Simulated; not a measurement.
# RuO2, a composed functional: a self-consistent calculation at fixed positions

Program: an electronic-structure code (development build), plane waves with its own PAW datasets. The cell is a known structure type with other elements put in, at an estimated volume. It was generated, and needn't be a real material.

## Input

Lengths are in Å, energies in eV and positions fractional. Keys for the starting density, mixing and convergence are left out.

```yaml
crystal:
  lattice:
    - [2.489037, 1.454011, 0.0]
    - [2.489037, -1.454011, 0.0]
    - [1.581164, 0.0, -11.05451]
  atoms:
    - { symbol: Ru, position: [0.0, 0.0, 0.0], spin: 2.0 }
    - { symbol: O, position: [0.636, 0.636, 0.104] }
    - { symbol: O, position: [0.363, 0.363, 0.916] }
kpoints:
  mp_grid: { grid: [4, 4, 1], shift: [0, 0, 0] }
magnetization:
  spin_polarized: true
scf:
  occupations: { method: fermi_dirac }
hamiltonian:
  pseudopotentials: { kind: paw }
  xc: { preset: r2scan0, exx: 0.159 }
basis:
  ecutwfc: 500
```

## Result

The hybrid ran on the mesh above. Its free energy and density were then corrected to a 7×7×2 mesh, by adding the change that an r2SCAN run showed between the two meshes.

- Free energy: -7023.3287 eV per cell, -2341.1096 eV per atom (its zero depends on the PAW datasets)
- Valence electrons: 28
- k-points at the start of the run: 7
- Spin: collinear
- Total spin moment of the cell: about 1.8 μB

Electrons near each atom are the smooth valence density's integral over a sphere (radii in Å: Ru 1.40, O 0.95). The spheres may overlap, only waves up to 11 Å⁻¹ are summed, and the values aren't ionic charges. The spin moments are the program's own, from other spheres that don't overlap.

| Atom | Electrons | Spin moment, μB |
|---|---|---|
| Ru 1 | 16.04 | 1.15 |
| O 2 | 5.69 | 0.25 |
| O 3 | 5.88 | 0.19 |

Long-wave Fourier components of the smooth valence density, as the integral over the cell of the density times exp(-iG·r), in electrons:

| h k l | d, Å | Re | Im |
|---|---|---|---|
| 0 0 1 | 11.055 | 24.9 | -0.64 |
| 0 0 2 | 5.527 | 17.4 | -0.53 |
| 0 0 3 | 3.685 | 9.03 | 0.38 |
| 0 0 4 | 2.764 | 3.01 | 1.48 |
| 0 1 0 | 2.505 | 2.84 | -0.04 |
| 1 0 0 | 2.505 | 2.84 | -0.04 |
| 1 0 1 | 2.481 | 6.90 | 0.03 |
| 0 1 1 | 2.481 | 6.90 | 0.03 |
| 1 1 1 | 2.481 | 2.68 | 0.32 |
| 1 1 0 | 2.464 | 6.69 | 0.02 |
| 1 0 -1 | 2.405 | 0.35 | -0.49 |
| 0 1 -1 | 2.405 | 0.35 | -0.49 |
| 1 1 2 | 2.379 | 0.33 | 0.87 |
| 0 1 2 | 2.345 | 10.6 | -0.42 |

This state isn't known to be the ground state. The atoms' spin moments are those before the correction to the finer mesh.
